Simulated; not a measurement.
# Co2, PBE: a self-consistent calculation at fixed positions

Program: an electronic-structure code (development build), plane waves with its own PAW datasets. The system is an isolated atom, molecule or cluster in a periodic box.

## Input

Lengths are in Å, energies in eV and positions fractional. Keys for the starting density, mixing and convergence are left out.

```yaml
crystal:
  lattice:
    - [6.369554, 0.0, 0.0]
    - [0.0, 10.53798, 0.0]
    - [0.0, 0.0, 7.619347]
  atoms:
    - { symbol: Co, position: [0.024517, 0.306931, 0.054342] }
    - { symbol: Co, position: [0.04092, 0.038159, 0.179702] }
kpoints:
  mp_grid: { grid: [1, 1, 1], shift: [0.0, 0.0, 0.0] }
magnetization:
  spin_polarized: false
scf:
  occupations: { method: fermi_dirac }
  lower_state_search: "off"
hamiltonian:
  pseudopotentials: { kind: paw }
  xc: pbe
basis:
  ecutwfc: 420
```

## Result

- Free energy: -10241.4900 eV per cell, -5120.7450 eV per atom (its zero depends on the PAW datasets)
- Energy extrapolated to zero smearing: -10241.0499 eV per cell
- Valence electrons: 34
- k-points at the start of the run: 1
- Spin: not polarised

Electrons near each atom are the smooth valence density's integral over a sphere (radii in Å: Co 1.39). The spheres may overlap, only waves up to 11 Å⁻¹ are summed, and the values aren't ionic charges.

| Atom | Electrons |
|---|---|
| Co 1 | 15.77 |
| Co 2 | 15.77 |

Long-wave Fourier components of the smooth valence density, as its integral over the cell times exp(-iG·r), in electrons:

| h k l | d, Å | Re | Im |
|---|---|---|---|
| 0 1 0 | 10.538 | 10.3 | -19.5 |
| 0 0 1 | 7.619 | 22.0 | -19.9 |
| 1 0 0 | 6.370 | 30.5 | -6.37 |
| 0 1 1 | 6.175 | -6.91 | -27.2 |
| 0 1 -1 | 6.175 | 9.82 | -3.57 |
| 1 1 0 | 5.451 | 5.95 | -20.6 |
| 1 -1 0 | 5.451 | 12.2 | 14.7 |
| 0 2 0 | 5.269 | 1.81 | 2.66 |
| 1 0 1 | 4.887 | 15.8 | -21.7 |
| 1 0 -1 | 4.887 | 24.2 | 14.2 |
| 1 1 1 | 4.433 | -11.7 | -24.0 |
| 1 1 -1 | 4.433 | 9.40 | -5.82 |
| 1 -1 1 | 4.433 | 8.17 | 1.18 |
| 1 -1 -1 | 4.433 | -1.10 | 25.4 |

This state isn't known to be the ground state.
